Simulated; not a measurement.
# Y2P4Cu2, PBE with spin-orbit coupling: a self-consistent calculation at fixed positions

Program: an electronic-structure code (development build), plane waves with its own PAW datasets. The cell is a known structure type with other elements put in, at an estimated volume. It was generated, and needn't be a real material.

## Input

Lengths are in Å, energies in eV and positions fractional. Keys for the starting density, mixing and convergence are left out.

```yaml
crystal:
  lattice:
    - [3.813133, 0.0, 0.0]
    - [0.0, 3.813133, 0.0]
    - [0.0, 0.0, 9.677987]
  atoms:
    - { symbol: "Y", position: [0.25, 0.25, 0.23803] }
    - { symbol: "Y", position: [0.75, 0.75, 0.76197] }
    - { symbol: P, position: [0.75, 0.25, 0.0] }
    - { symbol: P, position: [0.25, 0.75, 0.0] }
    - { symbol: P, position: [0.75, 0.75, 0.34006] }
    - { symbol: P, position: [0.25, 0.25, 0.65994] }
    - { symbol: Cu, position: [0.75, 0.25, 0.5], spin: 1, spin_axis: [0.0, 0.0, 1.0] }
    - { symbol: Cu, position: [0.25, 0.75, 0.5], spin: 1, spin_axis: [0.0, 0.0, 1.0] }
kpoints:
  mp_grid: { grid: [5, 5, 2], shift: [0.5, 0.5, 0.0] }
magnetization:
  noncollinear: true
  spin_orbit: true
scf:
  occupations: { method: gaussian, width: 0.0829 }
hamiltonian:
  pseudopotentials: { kind: paw_fr }
  xc: pbe
total_charge: 1
basis:
  ecutwfc: 420
```

## Result

- Free energy: -23990.6702 eV per cell, -2998.8338 eV per atom (its zero depends on the PAW datasets)
- Energy extrapolated to zero smearing: -23990.6648 eV per cell
- Valence electrons: 79
- k-points at the start of the run: 12
- Spin: spinor wavefunctions, with every site's spin moment under 0.01 μB

Electrons near each atom are the smooth valence density's integral over a sphere (radii in Å: Y 1.40, P 1.39, Cu 1.40). The spheres may overlap, only waves up to 11 Å⁻¹ are summed, and the values aren't ionic charges.

| Atom | Electrons |
|---|---|
| Y 1 | 8.88 |
| Y 2 | 8.88 |
| P 3 | 4.27 |
| P 4 | 4.27 |
| P 5 | 4.58 |
| P 6 | 4.58 |
| Cu 7 | 18.69 |
| Cu 8 | 18.69 |

Long-wave Fourier components of the smooth valence density, as its integral over the cell times exp(-iG·r), in electrons:

| h k l | d, Å | Re | Im |
|---|---|---|---|
| 0 0 1 | 9.678 | -31.2 | 0.00 |
| 0 0 2 | 4.839 | 22.0 | 0.00 |
| 0 1 1 | 3.548 | -8.28 | 0.00 |
| 0 1 -1 | 3.548 | 8.28 | 0.00 |
| 1 0 1 | 3.548 | -8.28 | 0.00 |
| 1 0 -1 | 3.548 | 8.28 | 0.00 |
| 0 0 3 | 3.226 | -24.6 | 0.00 |
| 0 1 2 | 2.995 | -4.74 | 0.00 |
| 0 1 -2 | 2.995 | 4.74 | 0.00 |
| 1 0 2 | 2.995 | -4.74 | 0.00 |
| 1 0 -2 | 2.995 | 4.74 | 0.00 |
| 1 1 0 | 2.696 | 18.5 | 0.00 |
| 1 -1 0 | 2.696 | -18.5 | 0.00 |
| 1 1 1 | 2.597 | -24.0 | 0.00 |

This state isn't known to be the ground state.
